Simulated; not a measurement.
# Rh2Zn4, PBE: a self-consistent calculation at fixed positions

Program: an electronic-structure code (development build), plane waves with its own PAW datasets. The cell is a known structure type with other elements put in, then strained and with its atoms displaced. It was generated, and needn't be a real material.

## Input

Lengths are in Å, energies in eV and positions fractional. Keys for the starting density, mixing and convergence are left out.

```yaml
crystal:
  lattice:
    - [0.061895, 4.567563, 0.032484]
    - [-0.085488, -2.253809, 4.050699]
    - [3.789519, 2.337594, -0.03515]
  atoms:
    - { symbol: Rh, position: [0.963642, 0.954956, 0.006977] }
    - { symbol: Rh, position: [0.219976, 0.482438, 0.511709] }
    - { symbol: Zn, position: [0.593932, 0.986612, 0.741952] }
    - { symbol: Zn, position: [0.286813, 0.978737, 0.360469] }
    - { symbol: Zn, position: [0.577054, 0.465412, 0.845458] }
    - { symbol: Zn, position: [0.944356, 0.524451, 0.207406] }
kpoints:
  mp_grid: { grid: [5, 5, 5], shift: [0.5, 0.5, 0.5] }
magnetization:
  spin_polarized: false
scf:
  occupations: { method: fermi_dirac }
  lower_state_search: "off"
hamiltonian:
  pseudopotentials: { kind: paw }
  xc: pbe
basis:
  ecutwfc: 420
```

## Result

- Free energy: -26080.8486 eV per cell, -4346.8081 eV per atom (its zero depends on the PAW datasets)
- Energy extrapolated to zero smearing: -26080.8088 eV per cell
- Valence electrons: 82
- k-points at the start of the run: 63
- Spin: not polarised

Electrons near each atom are the smooth valence density's integral over a sphere (radii in Å: Rh 1.40, Zn 1.40). The spheres may overlap, only waves up to 11 Å⁻¹ are summed, and the values aren't ionic charges.

| Atom | Electrons |
|---|---|
| Rh 1 | 16.77 |
| Rh 2 | 16.75 |
| Zn 3 | 12.12 |
| Zn 4 | 12.22 |
| Zn 5 | 12.20 |
| Zn 6 | 12.19 |

Long-wave Fourier components of the smooth valence density, as its integral over the cell times exp(-iG·r), in electrons:

| h k l | d, Å | Re | Im |
|---|---|---|---|
| 0 1 0 | 4.066 | -0.22 | 3.73 |
| 0 0 1 | 3.756 | 1.33 | 1.24 |
| 1 -1 1 | 3.556 | 4.80 | -3.81 |
| 1 0 1 | 3.552 | -2.52 | 1.99 |
| 1 0 0 | 3.519 | 4.89 | -5.59 |
| 1 -1 0 | 3.447 | -0.36 | -1.81 |
| 0 1 -1 | 2.797 | 4.59 | 0.61 |
| 0 1 1 | 2.722 | 10.3 | 4.40 |
| 2 -1 1 | 2.283 | 0.23 | 8.49 |
| 1 1 0 | 2.245 | -2.35 | 4.62 |
| 1 -2 1 | 2.236 | -0.39 | 1.51 |
| 1 1 1 | 2.234 | 3.00 | 5.32 |
| 1 -2 0 | 2.190 | -0.03 | -1.85 |
| 1 -1 2 | 2.153 | 25.8 | 13.7 |

This state isn't known to be the ground state.
